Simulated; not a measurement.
# CrSi2Au2, r2SCAN: a self-consistent calculation at fixed positions

Program: an electronic-structure code (development build), plane waves with its own PAW datasets. The cell is a known structure type with other elements put in, then strained and with its atoms displaced. It was generated, and needn't be a real material.

## Input

Lengths are in Å, energies in eV and positions fractional. Keys for the starting density, mixing and convergence are left out.

```yaml
crystal:
  lattice:
    - [0.039237, 4.142163, 0.00711]
    - [4.144621, 0.039237, -0.033444]
    - [2.130305, 2.082542, -4.775244]
  atoms:
    - { symbol: Cr, position: [0.027563, 0.057121, 0.92988] }
    - { symbol: Si, position: [0.370928, 0.375899, 0.226975] }
    - { symbol: Si, position: [0.617174, 0.587458, 0.791349] }
    - { symbol: Au, position: [0.716573, 0.267366, 0.467104] }
    - { symbol: Au, position: [0.229863, 0.736213, 0.538063] }
kpoints:
  mp_grid: { grid: [5, 5, 4], shift: [0.0, 0.5, 0.5] }
magnetization:
  spin_polarized: false
scf:
  occupations: { method: gaussian, width: 0.1804 }
  lower_state_search: "off"
hamiltonian:
  pseudopotentials: { kind: paw }
  xc: r2scan
basis:
  ecutwfc: 500
```

## Result

- Free energy: -30983.7212 eV per cell, -6196.7442 eV per atom (its zero depends on the PAW datasets)
- Energy extrapolated to zero smearing: -30983.6734 eV per cell
- Valence electrons: 60
- k-points at the start of the run: 50
- Spin: not polarised

Electrons near each atom are the smooth valence density's integral over a sphere (radii in Å: Cr 1.40, Si 1.40, Au 1.40). The spheres may overlap, only waves up to 11 Å⁻¹ are summed, and the values aren't ionic charges.

| Atom | Electrons |
|---|---|
| Cr 1 | 12.89 |
| Si 2 | 4.04 |
| Si 3 | 3.92 |
| Au 4 | 18.21 |
| Au 5 | 18.23 |

Long-wave Fourier components of the smooth valence density, as its integral over the cell times exp(-iG·r), in electrons:

| h k l | d, Å | Re | Im |
|---|---|---|---|
| 0 0 1 | 4.762 | -18.6 | 5.44 |
| 0 1 1 | 3.822 | 4.38 | 0.81 |
| 1 0 0 | 3.803 | 6.78 | -2.16 |
| 1 0 1 | 3.793 | 14.5 | 4.02 |
| 0 1 0 | 3.777 | 4.41 | -4.11 |
| 1 1 1 | 2.958 | -11.3 | -3.90 |
| 1 -1 0 | 2.902 | -11.3 | -2.51 |
| 0 1 2 | 2.540 | 14.4 | 3.89 |
| 1 0 -1 | 2.524 | 3.64 | -5.42 |
| 1 1 2 | 2.522 | 26.0 | 5.10 |
| 1 0 2 | 2.515 | -2.64 | 4.12 |
| 1 1 0 | 2.502 | 26.3 | -1.09 |
| 0 1 -1 | 2.501 | 12.1 | -5.82 |
| 1 -1 -1 | 2.493 | 26.9 | 1.74 |

This state isn't known to be the ground state.
